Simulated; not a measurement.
# Ga3LaRh2, PBEsol: a self-consistent calculation at fixed positions

Program: an electronic-structure code (development build), plane waves with its own PAW datasets. The cell is a known structure type with other elements put in, then strained and with its atoms displaced. It was generated, and needn't be a real material.

## Input

Lengths are in Å, energies in eV and positions fractional. Keys for the starting density, mixing and convergence are left out.

```yaml
crystal:
  lattice:
    - [5.389821, -0.081089, 0.078888]
    - [-2.765136, 4.622403, -0.074895]
    - [0.061962, -0.032152, 4.231245]
  atoms:
    - { symbol: Ga, position: [0.493691, 0.000366, 0.490222] }
    - { symbol: Ga, position: [0.495178, 0.500801, 0.501363] }
    - { symbol: Ga, position: [0.000573, 0.496012, 0.501904] }
    - { symbol: La, position: [0.004656, 0.006541, 0.01492] }
    - { symbol: Rh, position: [0.327313, 0.668033, 0.998966] }
    - { symbol: Rh, position: [0.674466, 0.32818, 0.00957] }
kpoints:
  mp_grid: { grid: [4, 4, 4], shift: [0.0, 0.5, 0.0] }
magnetization:
  spin_polarized: false
scf:
  occupations: { method: fermi_dirac }
  lower_state_search: "off"
hamiltonian:
  pseudopotentials: { kind: paw }
  xc: pbesol
basis:
  ecutwfc: 420
```

## Result

- Free energy: -30072.5464 eV per cell, -5012.0911 eV per atom (its zero depends on the PAW datasets)
- Energy extrapolated to zero smearing: -30072.4663 eV per cell
- Valence electrons: 84
- k-points at the start of the run: 32
- Spin: not polarised

Electrons near each atom are the smooth valence density's integral over a sphere (radii in Å: Ga 1.40, La 1.40, Rh 1.40). The spheres may overlap, only waves up to 11 Å⁻¹ are summed, and the values aren't ionic charges.

| Atom | Electrons |
|---|---|
| Ga 1 | 12.37 |
| Ga 2 | 12.26 |
| Ga 3 | 12.38 |
| La 4 | 8.24 |
| Rh 5 | 16.41 |
| Rh 6 | 16.39 |

Long-wave Fourier components of the smooth valence density, as its integral over the cell times exp(-iG·r), in electrons:

| h k l | d, Å | Re | Im |
|---|---|---|---|
| 1 -1 0 | 4.705 | -19.5 | 0.60 |
| 1 0 0 | 4.583 | -16.8 | -0.94 |
| 0 1 0 | 4.580 | -17.4 | -0.69 |
| 0 0 1 | 4.229 | 1.38 | -1.76 |
| 1 -1 1 | 3.198 | 0.64 | 0.57 |
| 1 0 1 | 3.135 | 3.94 | 1.08 |
| 0 1 -1 | 3.130 | 3.56 | 0.80 |
| 1 -1 -1 | 3.095 | 1.88 | -0.41 |
| 0 1 1 | 3.085 | 2.17 | -0.94 |
| 1 0 -1 | 3.082 | 2.62 | 0.12 |
| 2 -1 0 | 2.693 | 13.9 | -0.10 |
| 1 -2 0 | 2.691 | 13.9 | -1.58 |
| 1 1 0 | 2.623 | 13.5 | -0.38 |
| 2 -2 0 | 2.353 | 19.3 | 1.04 |

This state isn't known to be the ground state.
